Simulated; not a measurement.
# O4Rh2, PBE +U: a self-consistent calculation at fixed positions

Program: an electronic-structure code (development build), plane waves with its own PAW datasets. The cell is strained, with displaced atoms. It was generated, and needn't be a real material.

## Input

Lengths are in Å, energies in eV and positions fractional. Keys for the starting density, mixing and convergence are left out.

```yaml
crystal:
  lattice:
    - [4.454179, -0.00224, -0.012472]
    - [-0.00224, 4.474442, 0.002659]
    - [-0.008585, 0.00183, 3.072834]
  atoms:
    - { symbol: O, position: [0.244288, 0.314703, 0.925042] }
    - { symbol: O, position: [0.171778, 0.840327, 0.460876] }
    - { symbol: O, position: [0.727051, 0.680103, 0.02161] }
    - { symbol: O, position: [0.819924, 0.169095, 0.497879] }
    - { symbol: Rh, position: [0.013463, 0.984833, 0.968706], spin: 1, spin_axis: [-0.4807, -0.69368, 0.5364] }
    - { symbol: Rh, position: [0.519724, 0.493829, 0.578733], spin: 1, spin_axis: [0.52032, 0.73269, 0.43868] }
kpoints:
  mp_grid: { grid: [4, 4, 6], shift: [0.0, 0.0, 0.5] }
magnetization:
  noncollinear: true
  spin_orbit: false
scf:
  occupations: { method: fermi_dirac }
hamiltonian:
  pseudopotentials: { kind: paw }
  xc: pbe
  hubbard:
    projectors: all-electron-ortho-atomic
    sites: [{ species: Rh, l: d, u_eff: 0.52 }]
basis:
  ecutwfc: 420
```

## Result

- Free energy: -15066.5470 eV per cell, -2511.0912 eV per atom (its zero depends on the PAW datasets)
- Energy extrapolated to zero smearing: -15066.4751 eV per cell
- Valence electrons: 58
- k-points at the start of the run: 96
- Spin: spinor wavefunctions, with every site's spin moment under 0.01 μB

Electrons near each atom are the smooth valence density's integral over a sphere (radii in Å: O 0.95, Rh 1.40). The spheres may overlap, only waves up to 11 Å⁻¹ are summed, and the values aren't ionic charges.

| Atom | Electrons |
|---|---|
| O 1 | 5.81 |
| O 2 | 5.85 |
| O 3 | 5.77 |
| O 4 | 5.75 |
| Rh 5 | 18.06 |
| Rh 6 | 16.87 |

Eigenvalues of the Hubbard occupation matrices (spin and orbital together):

- Rh 5 4d: 0.48 0.48 0.51 0.51 0.80 0.80 0.86 0.86 0.94 0.94
- Rh 6 4d: 0.46 0.46 0.51 0.51 0.87 0.87 0.92 0.92 0.95 0.95

Long-wave Fourier components of the smooth valence density, as its integral over the cell times exp(-iG·r), in electrons:

| h k l | d, Å | Re | Im |
|---|---|---|---|
| 0 1 0 | 4.474 | 0.96 | 0.51 |
| 1 0 0 | 4.454 | 4.13 | 0.60 |
| 1 -1 0 | 3.158 | 25.0 | -3.33 |
| 1 1 0 | 3.155 | 22.8 | -1.70 |
| 0 0 1 | 3.073 | 0.66 | 7.45 |
| 1 0 -1 | 2.536 | 11.7 | 1.25 |
| 0 1 1 | 2.534 | 12.6 | -1.87 |
| 0 1 -1 | 2.532 | 6.89 | 5.17 |
| 1 0 1 | 2.523 | 13.8 | -4.38 |
| 0 2 0 | 2.237 | 7.70 | 2.15 |
| 2 0 0 | 2.227 | 4.45 | -4.70 |
| 1 -1 -1 | 2.208 | 10.9 | -6.30 |
| 1 1 -1 | 2.205 | -10.9 | -3.29 |
| 1 1 1 | 2.198 | -12.0 | 3.14 |

This state isn't known to be the ground state.
